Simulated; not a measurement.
# Cu2Ba2Te6Y2, a composed functional: a self-consistent calculation at fixed positions

Program: an electronic-structure code (development build), plane waves with its own PAW datasets. The cell is strained, with displaced atoms. It was generated, and needn't be a real material.

## Input

Lengths are in Å, energies in eV and positions fractional. Keys for the starting density, mixing and convergence are left out.

```yaml
crystal:
  lattice:
    - [4.304743, 0.032539, 0.030147]
    - [2.098006, -7.174927, 0.088103]
    - [-0.077317, 0.112101, -11.109289]
  atoms:
    - { symbol: Cu, position: [0.435887, 0.048258, 0.729118] }
    - { symbol: Cu, position: [0.53704, 0.931271, 0.246304] }
    - { symbol: Ba, position: [0.746173, 0.486234, 0.748029] }
    - { symbol: Ba, position: [0.233373, 0.521691, 0.234044] }
    - { symbol: Te, position: [0.401361, 0.262186, 0.920068] }
    - { symbol: Te, position: [0.664934, 0.712821, 0.431051] }
    - { symbol: Te, position: [0.614432, 0.717326, 0.040098] }
    - { symbol: Te, position: [0.373707, 0.268276, 0.557751] }
    - { symbol: "Y", position: [0.999741, 0.976935, 0.006913] }
    - { symbol: "Y", position: [0.02588, 0.007168, 0.516756] }
    - { symbol: Te, position: [0.003444, 0.888599, 0.753185] }
    - { symbol: Te, position: [0.921541, 0.151441, 0.210316] }
kpoints:
  mp_grid: { grid: [4, 3, 2], shift: [0.5, 0.0, 0.0] }
magnetization:
  spin_polarized: false
scf:
  occupations: { method: fermi_dirac, width: 0.0271 }
  lower_state_search: "off"
hamiltonian:
  pseudopotentials: { kind: paw }
  xc: { exchange: r2scan, correlation: pbesol }
basis:
  ecutwfc: 500
```

## Result

- Free energy: -74996.3106 eV per cell, -6249.6925 eV per atom (its zero depends on the PAW datasets)
- Energy extrapolated to zero smearing: -74996.3106 eV per cell
- Valence electrons: 176
- k-points at the start of the run: 12
- Spin: not polarised

Electrons near each atom are the smooth valence density's integral over a sphere (radii in Å: Cu 1.40, Ba 1.40, Te 1.40, Y 1.40). The spheres may overlap, only waves up to 11 Å⁻¹ are summed, and the values aren't ionic charges.

| Atom | Electrons |
|---|---|
| Cu 1 | 18.86 |
| Cu 2 | 18.44 |
| Ba 3 | 7.39 |
| Ba 4 | 7.41 |
| Te 5 | 14.33 |
| Te 6 | 14.27 |
| Te 7 | 14.36 |
| Te 8 | 14.39 |
| Y 9 | 9.05 |
| Y 10 | 8.87 |
| Te 11 | 14.48 |
| Te 12 | 14.39 |

Long-wave Fourier components of the smooth valence density, as its integral over the cell times exp(-iG·r), in electrons:

| h k l | d, Å | Re | Im |
|---|---|---|---|
| 0 0 1 | 11.107 | 3.01 | 3.55 |
| 0 1 0 | 7.189 | 46.6 | 0.43 |
| 0 1 -1 | 6.092 | -14.7 | -3.32 |
| 0 1 1 | 5.980 | 15.5 | 6.47 |
| 0 0 2 | 5.553 | -18.6 | -9.05 |
| 0 1 -2 | 4.439 | -19.0 | 11.4 |
| 0 1 2 | 4.352 | -32.9 | -7.90 |
| 1 0 0 | 4.141 | -27.3 | 4.29 |
| 1 1 0 | 4.106 | -25.8 | -2.24 |
| 1 0 -1 | 3.890 | -17.1 | 3.28 |
| 1 1 -1 | 3.876 | 25.6 | 0.65 |
| 1 0 1 | 3.870 | 18.7 | 2.63 |
| 1 1 1 | 3.827 | -9.23 | -1.12 |
| 0 0 3 | 3.702 | -3.42 | 1.85 |

This state isn't known to be the ground state.
